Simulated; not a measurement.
# SeWO5Sr2, r2SCAN: a self-consistent calculation at fixed positions

Program: an electronic-structure code (development build), plane waves with its own PAW datasets. The cell is a crystal's, with a point defect. It was generated, and needn't be a real material.

## Input

Lengths are in Å, energies in eV and positions fractional. Keys for the starting density, mixing and convergence are left out.

```yaml
crystal:
  lattice:
    - [0.002313, 4.044738, 4.050831]
    - [4.041861, 0.02036, 4.032783]
    - [4.058972, 4.043801, 0.00325]
  atoms:
    - { symbol: Se, position: [0.500482, 0.520779, 0.526547] }
    - { symbol: W, position: [0.000807, 0.987877, 0.020365] }
    - { symbol: O, position: [0.732897, 0.275563, 0.282898] }
    - { symbol: O, position: [0.279693, 0.760893, 0.298661] }
    - { symbol: O, position: [0.289766, 0.707459, 0.70573] }
    - { symbol: O, position: [0.730435, 0.265225, 0.704067] }
    - { symbol: O, position: [0.794346, 0.732919, 0.279117] }
    - { symbol: Sr, position: [0.222994, 0.240641, 0.274718] }
    - { symbol: Sr, position: [0.745228, 0.724487, 0.762046] }
kpoints:
  mp_grid: { grid: [4, 4, 4], shift: [0.0, 0.5, 0.0] }
magnetization:
  spin_polarized: false
scf:
  occupations: { method: gaussian, width: 0.0194 }
  lower_state_search: "off"
hamiltonian:
  pseudopotentials: { kind: paw }
  xc: r2scan
basis:
  ecutwfc: 500
```

## Result

- Free energy: -25824.0549 eV per cell, -2869.3394 eV per atom (its zero depends on the PAW datasets)
- Energy extrapolated to zero smearing: -25824.0546 eV per cell
- Valence electrons: 80
- k-points at the start of the run: 32
- Spin: not polarised

Electrons near each atom are the smooth valence density's integral over a sphere (radii in Å: Se 1.40, W 1.40, O 0.95, Sr 1.40). The spheres may overlap, only waves up to 11 Å⁻¹ are summed, and the values aren't ionic charges.

| Atom | Electrons |
|---|---|
| Se 1 | 18.06 |
| W 2 | 12.43 |
| O 3 | 5.67 |
| O 4 | 5.77 |
| O 5 | 6.13 |
| O 6 | 5.86 |
| O 7 | 5.79 |
| Sr 8 | 8.03 |
| Sr 9 | 8.02 |

Long-wave Fourier components of the smooth valence density, as its integral over the cell times exp(-iG·r), in electrons:

| h k l | d, Å | Re | Im |
|---|---|---|---|
| 1 1 1 | 4.676 | -7.52 | 8.55 |
| 1 0 0 | 4.673 | -3.89 | 5.37 |
| 0 0 1 | 4.671 | -9.96 | -4.48 |
| 0 1 0 | 4.645 | -6.34 | 7.41 |
| 0 1 1 | 4.049 | 14.9 | -6.06 |
| 1 1 0 | 4.040 | 25.2 | -4.08 |
| 1 0 1 | 4.034 | 15.0 | -5.42 |
| 1 0 -1 | 2.865 | 21.8 | 5.53 |
| 1 1 2 | 2.865 | 14.7 | -7.82 |
| 2 1 1 | 2.862 | 23.2 | 1.52 |
| 1 2 1 | 2.855 | 20.6 | -3.45 |
| 1 -1 0 | 2.851 | 13.1 | -0.43 |
| 0 1 -1 | 2.847 | 21.7 | 3.28 |
| 0 1 2 | 2.445 | -2.19 | 0.44 |

This state isn't known to be the ground state.
